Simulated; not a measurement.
# Au4Pr2, LDA: a self-consistent calculation at fixed positions

Program: an electronic-structure code (development build), plane waves with its own PAW datasets. The cell matches entry 1510458 of the Crystallography Open Database, at 0.986 times its volume per atom.

## Input

Lengths are in Å, energies in eV and positions fractional. Keys for the starting density, mixing and convergence are left out.

```yaml
crystal:
  lattice:
    - [-2.32520271, 3.50373011, 4.07010011]
    - [2.32520271, -3.50373011, 4.07010011]
    - [2.32520271, 3.50373011, -4.07010011]
  atoms:
    - { symbol: Au, position: [0.216, 0.165, 0.051] }
    - { symbol: Au, position: [0.614, 0.165, 0.449] }
    - { symbol: Au, position: [0.784, 0.835, 0.949] }
    - { symbol: Au, position: [0.386, 0.835, 0.551] }
    - { symbol: Pr, position: [0.788, 0.538, 0.25] }
    - { symbol: Pr, position: [0.212, 0.462, 0.75] }
kpoints:
  mp_grid: { grid: [4, 5, 5], shift: [0.5, 0.5, 0.5] }
magnetization:
  spin_polarized: false
scf:
  occupations: { method: fermi_dirac, width: 0.0406 }
  lower_state_search: "off"
hamiltonian:
  pseudopotentials: { kind: paw }
  xc: lda
basis:
  ecutwfc: 420
```

## Result

- Free energy: -64966.7921 eV per cell, -10827.7987 eV per atom (its zero depends on the PAW datasets)
- Energy extrapolated to zero smearing: -64966.6847 eV per cell
- Valence electrons: 102
- k-points at the start of the run: 50
- Spin: not polarised

Electrons near each atom are the smooth valence density's integral over a sphere (radii in Å: Au 1.40, Pr 1.40). The spheres may overlap, only waves up to 11 Å⁻¹ are summed, and the values aren't ionic charges.

| Atom | Electrons |
|---|---|
| Au 1 | 17.97 |
| Au 2 | 17.96 |
| Au 3 | 17.97 |
| Au 4 | 17.96 |
| Pr 5 | 10.38 |
| Pr 6 | 10.38 |

Long-wave Fourier components of the smooth valence density, as its integral over the cell times exp(-iG·r), in electrons:

| h k l | d, Å | Re | Im |
|---|---|---|---|
| 0 1 -1 | 5.311 | 13.0 | 0.00 |
| 1 0 0 | 5.311 | -13.0 | 0.00 |
| 1 1 -1 | 4.070 | -13.8 | 0.00 |
| 0 1 0 | 4.038 | 14.1 | 0.00 |
| 1 0 -1 | 4.038 | 14.1 | 0.00 |
| 1 -1 1 | 3.504 | 28.9 | 0.00 |
| 0 2 -1 | 2.806 | 16.7 | 0.00 |
| 1 1 0 | 2.806 | -16.7 | 0.00 |
| 1 1 -2 | 2.806 | 16.7 | 0.00 |
| 2 0 -1 | 2.806 | -16.7 | 0.00 |
| 0 2 -2 | 2.655 | -24.2 | 0.00 |
| 2 0 0 | 2.655 | -24.3 | 0.00 |
| 0 1 -2 | 2.646 | 25.8 | 0.00 |
| 1 0 1 | 2.646 | 25.8 | 0.00 |

This state isn't known to be the ground state.
